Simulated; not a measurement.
# GeAs, a composed functional: a self-consistent calculation at fixed positions

Program: an electronic-structure code (development build), plane waves with its own PAW datasets. The cell is a known structure type with other elements put in, at an estimated volume. It was generated, and needn't be a real material.

## Input

Lengths are in Å, energies in eV and positions fractional. Keys for the starting density, mixing and convergence are left out.

```yaml
crystal:
  lattice:
    - [0.0, 2.641574, 2.641574]
    - [2.641574, 0.0, 2.641574]
    - [2.641574, 2.641574, 0.0]
  atoms:
    - { symbol: Ge, position: [0.0, 0.0, 0.0] }
    - { symbol: As, position: [0.5, 0.5, 0.5] }
kpoints:
  mp_grid: { grid: [6, 6, 6], shift: [0.0, 0.0, 0.0] }
magnetization:
  spin_polarized: false
scf:
  occupations: { method: methfessel_paxton, width: 0.0354 }
  lower_state_search: "off"
hamiltonian:
  pseudopotentials: { kind: paw }
  xc: { exchange: b88, correlation: none }
basis:
  ecutwfc: 420
```

## Result

- Free energy: -9084.5140 eV per cell, -4542.2570 eV per atom (its zero depends on the PAW datasets)
- Energy extrapolated to zero smearing: -9084.5137 eV per cell
- Valence electrons: 29
- k-points at the start of the run: 16
- Spin: not polarised

Electrons near each atom are the smooth valence density's integral over a sphere (radii in Å: Ge 1.40, As 1.40). The spheres may overlap, only waves up to 11 Å⁻¹ are summed, and the values aren't ionic charges.

| Atom | Electrons |
|---|---|
| Ge 1 | 13.06 |
| As 2 | 14.23 |

Long-wave Fourier components of the smooth valence density, as the integral over the cell of the density times exp(-iG·r), in electrons:

| h k l | d, Å | Re | Im |
|---|---|---|---|
| 0 1 0 | 3.050 | -0.44 | 0.00 |
| 1 0 0 | 3.050 | -0.44 | 0.00 |
| 0 0 1 | 3.050 | -0.44 | 0.00 |
| 1 1 1 | 3.050 | -0.44 | 0.00 |
| 0 1 1 | 2.642 | 18.1 | 0.00 |
| 1 0 1 | 2.642 | 18.1 | 0.00 |
| 1 1 0 | 2.642 | 18.1 | 0.00 |
| 0 1 -1 | 1.868 | 13.5 | 0.00 |
| 1 0 -1 | 1.868 | 13.5 | 0.00 |
| 1 -1 0 | 1.868 | 13.5 | 0.00 |
| 1 1 2 | 1.868 | 13.5 | 0.00 |
| 1 2 1 | 1.868 | 13.5 | 0.00 |
| 2 1 1 | 1.868 | 13.5 | 0.00 |
| 0 2 1 | 1.593 | 0.47 | 0.00 |

This state isn't known to be the ground state.
